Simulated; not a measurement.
# Au4Br2, r2SCAN: a self-consistent calculation at fixed positions

Program: an electronic-structure code (development build), plane waves with its own PAW datasets. The cell is a known structure type with other elements put in, at an estimated volume. It was generated, and needn't be a real material.

## Input

Lengths are in Å, energies in eV and positions fractional. Keys for the starting density, mixing and convergence are left out.

```yaml
crystal:
  lattice:
    - [0.0, 4.049377, 4.049377]
    - [4.049377, 0.0, 4.049377]
    - [4.049377, 4.049377, 0.0]
  atoms:
    - { symbol: Au, position: [0.625, 0.625, 0.625] }
    - { symbol: Au, position: [0.125, 0.625, 0.625] }
    - { symbol: Au, position: [0.625, 0.625, 0.125] }
    - { symbol: Au, position: [0.625, 0.125, 0.625] }
    - { symbol: Br, position: [0.0, 0.0, 0.0] }
    - { symbol: Br, position: [0.25, 0.25, 0.25] }
kpoints:
  mp_grid: { grid: [4, 4, 4], shift: [0.0, 0.0, 0.0] }
magnetization:
  spin_polarized: false
scf:
  occupations: { method: gaussian, width: 0.1554 }
  lower_state_search: "off"
hamiltonian:
  pseudopotentials: { kind: paw }
  xc: r2scan
basis:
  ecutwfc: 500
```

## Result

- Free energy: -58237.8257 eV per cell, -9706.3043 eV per atom (its zero depends on the PAW datasets)
- Energy extrapolated to zero smearing: -58237.7926 eV per cell
- Valence electrons: 90
- k-points at the start of the run: 8
- Spin: not polarised

Electrons near each atom are the smooth valence density's integral over a sphere (radii in Å: Au 1.40, Br 1.40). The spheres may overlap, only waves up to 11 Å⁻¹ are summed, and the values aren't ionic charges.

| Atom | Electrons |
|---|---|
| Au 1 | 17.71 |
| Au 2 | 17.71 |
| Au 3 | 17.71 |
| Au 4 | 17.71 |
| Br 5 | 5.89 |
| Br 6 | 5.89 |

Long-wave Fourier components of the smooth valence density, as its integral over the cell times exp(-iG·r), in electrons:

| h k l | d, Å | Re | Im |
|---|---|---|---|
| 0 0 1 | 4.676 | -16.9 | 16.9 |
| 0 1 0 | 4.676 | -16.9 | 16.9 |
| 1 0 0 | 4.676 | -16.9 | 16.9 |
| 1 1 1 | 4.676 | -16.9 | -16.9 |
| 0 1 -1 | 2.863 | 5.16 | 0.00 |
| 1 0 -1 | 2.863 | 5.16 | 0.00 |
| 1 1 2 | 2.863 | 5.16 | 0.00 |
| 1 2 1 | 2.863 | 5.16 | 0.00 |
| 1 -1 0 | 2.863 | 5.16 | 0.00 |
| 2 1 1 | 2.863 | 5.16 | 0.00 |
| 0 1 2 | 2.442 | 15.1 | 15.1 |
| 0 2 1 | 2.442 | 15.1 | 15.1 |
| 1 0 2 | 2.442 | 15.1 | 15.1 |
| 1 1 -1 | 2.442 | 15.1 | -15.1 |

This state isn't known to be the ground state.
